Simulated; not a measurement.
# BiKO6Li6, r2SCAN: a self-consistent calculation at fixed positions

Program: an electronic-structure code (development build), plane waves with its own PAW datasets. The cell is a slab in vacuum. It was generated, and needn't be a real material.

## Input

Lengths are in Å, energies in eV and positions fractional. Keys for the starting density, mixing and convergence are left out.

```yaml
crystal:
  lattice:
    - [5.421096, 0.0, 0.0]
    - [-1.112408, 5.303399, 0.0]
    - [0.0, 0.0, 21.38669765]
  atoms:
    - { symbol: Bi, position: [0.910641, 0.900241, 0.48614952] }
    - { symbol: K, position: [0.288762, 0.260886, 0.60255669] }
    - { symbol: O, position: [0.746706, 0.107627, 0.54885601] }
    - { symbol: O, position: [0.117417, 0.735187, 0.55108479] }
    - { symbol: O, position: [0.177554, 0.187629, 0.46276093] }
    - { symbol: O, position: [0.034659, 0.688836, 0.41500283] }
    - { symbol: O, position: [0.588643, 0.619533, 0.51405846] }
    - { symbol: O, position: [0.671692, 0.06288, 0.42056813] }
    - { symbol: Li, position: [0.32787, 0.966457, 0.40137523] }
    - { symbol: Li, position: [0.546886, 0.232999, 0.48710952] }
    - { symbol: Li, position: [0.807006, 0.457237, 0.56553162] }
    - { symbol: Li, position: [0.442678, 0.796799, 0.56936462] }
    - { symbol: Li, position: [0.228426, 0.563413, 0.48218907] }
    - { symbol: Li, position: [0.97169, 0.331628, 0.39744332] }
kpoints:
  mp_grid: { grid: [4, 4, 1], shift: [0.0, 0.0, 0.0] }
magnetization:
  spin_polarized: false
scf:
  occupations: { method: fermi_dirac }
  lower_state_search: "off"
hamiltonian:
  pseudopotentials: { kind: paw }
  xc: r2scan
efield:
  axis: 3
  dipole_correction: true
basis:
  ecutwfc: 500
```

## Result

- Free energy: -18601.6946 eV per cell, -1328.6925 eV per atom (its zero depends on the PAW datasets)
- Energy extrapolated to zero smearing: -18601.6774 eV per cell
- Valence electrons: 78
- k-points at the start of the run: 10
- Spin: not polarised

Electrons near each atom are the smooth valence density's integral over a sphere (radii in Å: Bi 1.40, K 1.40, O 0.95, Li 1.40). The spheres may overlap, only waves up to 11 Å⁻¹ are summed, and the values aren't ionic charges.

| Atom | Electrons |
|---|---|
| Bi 1 | 13.24 |
| K 2 | 7.83 |
| O 3 | 5.71 |
| O 4 | 5.73 |
| O 5 | 5.77 |
| O 6 | 5.68 |
| O 7 | 5.71 |
| O 8 | 5.66 |
| Li 9 | 3.38 |
| Li 10 | 3.71 |
| Li 11 | 3.50 |
| Li 12 | 4.00 |
| Li 13 | 3.69 |
| Li 14 | 3.20 |

Long-wave Fourier components of the smooth valence density, as its integral over the cell times exp(-iG·r), in electrons:

| h k l | d, Å | Re | Im |
|---|---|---|---|
| 0 0 1 | 21.387 | -71.5 | -0.81 |
| 0 0 2 | 10.693 | 54.3 | 1.56 |
| 0 0 3 | 7.129 | -32.2 | -1.94 |
| 0 0 4 | 5.347 | 11.7 | 1.62 |
| 1 0 0 | 5.306 | 10.6 | 1.15 |
| 0 1 0 | 5.303 | 11.6 | 2.35 |
| 1 0 1 | 5.149 | -7.12 | -6.40 |
| 1 0 -1 | 5.149 | -12.8 | 1.98 |
| 0 1 1 | 5.147 | -8.42 | -6.52 |
| 0 1 -1 | 5.147 | -13.4 | -0.13 |
| 1 0 2 | 4.753 | 4.22 | 11.8 |
| 1 0 -2 | 4.753 | 12.0 | -2.26 |
| 0 1 2 | 4.751 | 5.65 | 11.3 |
| 0 1 -2 | 4.751 | 12.1 | 0.06 |

This state isn't known to be the ground state.
